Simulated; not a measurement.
# Mo, r2SCAN: a self-consistent calculation at fixed positions

Program: an electronic-structure code (development build), plane waves with its own PAW datasets. The cell is a known structure type with other elements put in, at an estimated volume. It was generated, and needn't be a real material.

## Input

Lengths are in Å, energies in eV and positions fractional. Keys for the starting density, mixing and convergence are left out.

```yaml
crystal:
  lattice:
    - [0.0, 1.894134, 1.894134]
    - [1.894134, 0.0, 1.894134]
    - [1.894134, 1.894134, 0.0]
  atoms:
    - { symbol: Mo, position: [0.0, 0.0, 0.0] }
kpoints:
  mp_grid: { grid: [8, 8, 8], shift: [0.0, 0.0, 0.0] }
magnetization:
  spin_polarized: false
scf:
  occupations: { method: fermi_dirac }
  lower_state_search: "off"
hamiltonian:
  pseudopotentials: { kind: paw }
  xc: r2scan
basis:
  ecutwfc: 500
```

## Result

- Free energy: -4966.8017 eV per cell, -4966.8017 eV per atom (its zero depends on the PAW datasets)
- Energy extrapolated to zero smearing: -4966.7846 eV per cell
- Valence electrons: 14
- k-points at the start of the run: 29
- Spin: not polarised

Electrons near each atom are the smooth valence density's integral over a sphere (radii in Å: Mo 1.40). The spheres may overlap, only waves up to 11 Å⁻¹ are summed, and the values aren't ionic charges.

| Atom | Electrons |
|---|---|
| Mo 1 | 13.34 |

Long-wave Fourier components of the smooth valence density, as its integral over the cell times exp(-iG·r), in electrons:

| h k l | d, Å | Re | Im |
|---|---|---|---|
| 1 1 1 | 2.187 | 5.08 | 0.00 |
| 0 0 1 | 2.187 | 5.08 | 0.00 |
| 0 1 0 | 2.187 | 5.08 | 0.00 |
| 1 0 0 | 2.187 | 5.08 | 0.00 |
| 0 1 1 | 1.894 | 3.87 | 0.00 |
| 1 0 1 | 1.894 | 3.87 | 0.00 |
| 1 1 0 | 1.894 | 3.87 | 0.00 |
| 1 1 2 | 1.339 | 1.51 | 0.00 |
| 1 2 1 | 1.339 | 1.51 | 0.00 |
| 1 -1 0 | 1.339 | 1.51 | 0.00 |
| 2 1 1 | 1.339 | 1.51 | 0.00 |
| 0 1 -1 | 1.339 | 1.51 | 0.00 |
| 1 0 -1 | 1.339 | 1.51 | 0.00 |
| 0 2 1 | 1.142 | 0.61 | 0.00 |

This state isn't known to be the ground state.
